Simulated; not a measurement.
# RbHgN3H6, revPBE with spin-orbit coupling: a self-consistent calculation at fixed positions

Program: an electronic-structure code (development build), plane waves with its own PAW datasets. The cell is a known structure type with other elements put in, then strained and with its atoms displaced. It was generated, and needn't be a real material.

## Input

Lengths are in Å, energies in eV and positions fractional. Keys for the starting density, mixing and convergence are left out.

```yaml
crystal:
  lattice:
    - [5.415924, 0.028803, -0.005013]
    - [0.028803, 5.475409, 0.030856]
    - [-0.005013, 0.030856, 5.44191]
  atoms:
    - { symbol: Rb, position: [0.995181, 0.993819, 0.008534] }
    - { symbol: Hg, position: [0.50322, 0.507268, 0.495034] }
    - { symbol: "N", position: [0.998653, 0.498007, 0.489214] }
    - { symbol: "N", position: [0.497921, 0.996916, 0.50039] }
    - { symbol: "N", position: [0.510765, 0.508001, 0.993942] }
    - { symbol: H, position: [0.00971, 0.241886, 0.495129] }
    - { symbol: H, position: [0.995395, 0.752738, 0.508562] }
    - { symbol: H, position: [0.498095, 0.994857, 0.247677] }
    - { symbol: H, position: [0.504198, 0.002369, 0.757376] }
    - { symbol: H, position: [0.240683, 0.504962, 0.99889] }
    - { symbol: H, position: [0.755868, 0.502664, 0.013744] }
kpoints:
  mp_grid: { grid: [4, 4, 4], shift: [0.0, 0.5, 0.5] }
magnetization:
  noncollinear: true
  spin_orbit: true
scf:
  occupations: { method: fermi_dirac }
hamiltonian:
  pseudopotentials: { kind: paw_fr }
  xc: revpbe
basis:
  ecutwfc: 420
```

## Result

- Free energy: -18374.9979 eV per cell, -1670.4544 eV per atom (its zero depends on the PAW datasets)
- Energy extrapolated to zero smearing: -18374.9328 eV per cell
- Valence electrons: 50
- k-points at the start of the run: 32
- Spin: spinor wavefunctions, with every site's spin moment under 0.01 μB

Electrons near each atom are the smooth valence density's integral over a sphere (radii in Å: Rb 1.40, Hg 1.40, N 1.02, H 0.66). The spheres may overlap, only waves up to 11 Å⁻¹ are summed, and the values aren't ionic charges.

| Atom | Electrons |
|---|---|
| Rb 1 | 7.45 |
| Hg 2 | 18.29 |
| N 3 | 4.49 |
| N 4 | 4.50 |
| N 5 | 4.50 |
| H 6 | 0.50 |
| H 7 | 0.50 |
| H 8 | 0.51 |
| H 9 | 0.50 |
| H 10 | 0.47 |
| H 11 | 0.54 |

Long-wave Fourier components of the smooth valence density, as its integral over the cell times exp(-iG·r), in electrons:

| h k l | d, Å | Re | Im |
|---|---|---|---|
| 0 1 0 | 5.475 | -14.9 | 1.36 |
| 0 0 1 | 5.442 | -14.9 | -1.06 |
| 1 0 0 | 5.416 | -14.8 | 0.82 |
| 0 1 1 | 3.882 | 14.9 | 0.11 |
| 1 1 0 | 3.871 | 14.7 | -1.30 |
| 1 0 -1 | 3.842 | 14.8 | 0.45 |
| 0 1 -1 | 3.838 | 14.7 | -0.62 |
| 1 0 1 | 3.835 | 14.9 | -0.08 |
| 1 -1 0 | 3.830 | 14.8 | 0.32 |
| 1 1 1 | 3.164 | 1.82 | 0.69 |
| 1 -1 -1 | 3.146 | 1.82 | -0.20 |
| 1 1 -1 | 3.144 | 2.04 | 1.18 |
| 1 -1 1 | 3.118 | 1.79 | -0.69 |
| 0 2 0 | 2.737 | 25.2 | -0.93 |

This state isn't known to be the ground state.
